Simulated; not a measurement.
# Ti2Na2S4Nd4Sb4, r2SCAN: a self-consistent calculation at fixed positions

Program: an electronic-structure code (development build), plane waves with its own PAW datasets. The cell is a stack of two films. It was generated, and needn't be a real material.

## Input

Lengths are in Å, energies in eV and positions fractional. Keys for the starting density, mixing and convergence are left out.

```yaml
crystal:
  lattice:
    - [6.901103, 0.100547, -0.124914]
    - [1.080069, -3.70663, -0.013952]
    - [-0.282946, -0.027504, 15.804761]
  atoms:
    - { symbol: Ti, position: [0.228643, 0.307217, 0.026955] }
    - { symbol: Ti, position: [0.161682, 0.865357, 0.199839] }
    - { symbol: Na, position: [0.698521, 0.591838, 0.116932] }
    - { symbol: Na, position: [0.633264, 0.109371, 0.281856] }
    - { symbol: S, position: [0.03582, 0.891856, 0.06643] }
    - { symbol: S, position: [0.963936, 0.469252, 0.238259] }
    - { symbol: S, position: [0.339831, 0.249884, 0.145507] }
    - { symbol: S, position: [0.292955, 0.775739, 0.31834] }
    - { symbol: Nd, position: [0.686547, 0.938499, 0.602661] }
    - { symbol: Nd, position: [0.690193, 0.936745, 0.910149] }
    - { symbol: Nd, position: [0.093872, 0.28343, 0.448926] }
    - { symbol: Nd, position: [0.081788, 0.248951, 0.76086] }
    - { symbol: Sb, position: [0.269859, 0.637662, 0.592195] }
    - { symbol: Sb, position: [0.290595, 0.646632, 0.909755] }
    - { symbol: Sb, position: [0.517966, 0.530641, 0.451711] }
    - { symbol: Sb, position: [0.508695, 0.51554, 0.762294] }
kpoints:
  mp_grid: { grid: [3, 5, 2], shift: [0.0, 0.0, 0.5] }
magnetization:
  spin_polarized: false
scf:
  occupations: { method: fermi_dirac }
  lower_state_search: standard
hamiltonian:
  pseudopotentials: { kind: paw }
  xc: r2scan
basis:
  ecutwfc: 500
```

## Result

- Free energy: -66986.8014 eV per cell, -4186.6751 eV per atom (its zero depends on the PAW datasets)
- Energy extrapolated to zero smearing: -66986.0149 eV per cell
- Valence electrons: 182
- k-points at the start of the run: 15
- Spin: not polarised

Electrons near each atom are the smooth valence density's integral over a sphere (radii in Å: Ti 1.40, Na 1.40, S 1.32, Nd 1.40, Sb 1.40). The spheres may overlap, only waves up to 11 Å⁻¹ are summed, and the values aren't ionic charges.

| Atom | Electrons |
|---|---|
| Ti 1 | 11.59 |
| Ti 2 | 11.62 |
| Na 3 | 8.29 |
| Na 4 | 8.23 |
| S 5 | 5.60 |
| S 6 | 5.46 |
| S 7 | 5.83 |
| S 8 | 5.65 |
| Nd 9 | 11.49 |
| Nd 10 | 11.51 |
| Nd 11 | 11.50 |
| Nd 12 | 11.47 |
| Sb 13 | 13.21 |
| Sb 14 | 13.39 |
| Sb 15 | 13.19 |
| Sb 16 | 13.21 |

Long-wave Fourier components of the smooth valence density, as its integral over the cell times exp(-iG·r), in electrons:

| h k l | d, Å | Re | Im |
|---|---|---|---|
| 0 0 1 | 15.797 | 2.82 | 4.93 |
| 0 0 2 | 7.899 | 3.29 | -2.98 |
| 1 0 0 | 6.651 | -15.6 | -29.3 |
| 1 0 -1 | 6.209 | 8.62 | 6.77 |
| 1 0 1 | 6.053 | 6.82 | -16.5 |
| 0 0 3 | 5.266 | -14.7 | 4.94 |
| 1 0 -2 | 5.179 | -2.39 | 1.91 |
| 1 0 2 | 5.001 | -3.72 | -16.3 |
| 1 0 -3 | 4.201 | 1.91 | 4.93 |
| 1 0 3 | 4.059 | -2.09 | -3.71 |
| 0 0 4 | 3.949 | 4.74 | 6.68 |
| 0 1 0 | 3.722 | -18.2 | 8.40 |
| 1 1 0 | 3.693 | 15.0 | 5.00 |
| 0 1 1 | 3.625 | 2.59 | -7.42 |

This state isn't known to be the ground state.
